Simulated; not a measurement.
# Co4La2, r2SCAN: a self-consistent calculation at fixed positions

Program: an electronic-structure code (development build), plane waves with its own PAW datasets. The cell is a known structure type with other elements put in, at an estimated volume. It was generated, and needn't be a real material.

## Input

Lengths are in Å, energies in eV and positions fractional. Keys for the starting density, mixing and convergence are left out.

```yaml
crystal:
  lattice:
    - [0.0, 3.869247, 3.869247]
    - [3.869247, 0.0, 3.869247]
    - [3.869247, 3.869247, 0.0]
  atoms:
    - { symbol: Co, position: [0.625, 0.625, 0.625] }
    - { symbol: Co, position: [0.125, 0.625, 0.625] }
    - { symbol: Co, position: [0.625, 0.625, 0.125] }
    - { symbol: Co, position: [0.625, 0.125, 0.625] }
    - { symbol: La, position: [0.0, 0.0, 0.0] }
    - { symbol: La, position: [0.25, 0.25, 0.25] }
kpoints:
  mp_grid: { grid: [4, 4, 4], shift: [0.0, 0.0, 0.0] }
magnetization:
  spin_polarized: false
scf:
  occupations: { method: fermi_dirac }
  lower_state_search: "off"
hamiltonian:
  pseudopotentials: { kind: paw }
  xc: r2scan
basis:
  ecutwfc: 500
```

## Result

- Free energy: -33053.0495 eV per cell, -5508.8416 eV per atom (its zero depends on the PAW datasets)
- Energy extrapolated to zero smearing: -33052.8856 eV per cell
- Valence electrons: 90
- k-points at the start of the run: 8
- Spin: not polarised

Electrons near each atom are the smooth valence density's integral over a sphere (radii in Å: Co 1.39, La 1.40). The spheres may overlap, only waves up to 11 Å⁻¹ are summed, and the values aren't ionic charges.

| Atom | Electrons |
|---|---|
| Co 1 | 16.44 |
| Co 2 | 16.44 |
| Co 3 | 16.44 |
| Co 4 | 16.44 |
| La 5 | 8.27 |
| La 6 | 8.27 |

Long-wave Fourier components of the smooth valence density, as its integral over the cell times exp(-iG·r), in electrons:

| h k l | d, Å | Re | Im |
|---|---|---|---|
| 1 1 1 | 4.468 | -14.2 | -14.2 |
| 0 0 1 | 4.468 | -14.2 | 14.2 |
| 0 1 0 | 4.468 | -14.2 | 14.2 |
| 1 0 0 | 4.468 | -14.2 | 14.2 |
| 1 1 2 | 2.736 | 6.60 | 0.00 |
| 1 2 1 | 2.736 | 6.60 | 0.00 |
| 1 -1 0 | 2.736 | 6.60 | 0.00 |
| 2 1 1 | 2.736 | 6.60 | 0.00 |
| 0 1 -1 | 2.736 | 6.60 | 0.00 |
| 1 0 -1 | 2.736 | 6.60 | 0.00 |
| 0 1 2 | 2.333 | 17.6 | 17.6 |
| 0 2 1 | 2.333 | 17.6 | 17.6 |
| 1 0 2 | 2.333 | 17.6 | 17.6 |
| 1 1 -1 | 2.333 | 17.6 | -17.6 |

This state isn't known to be the ground state.
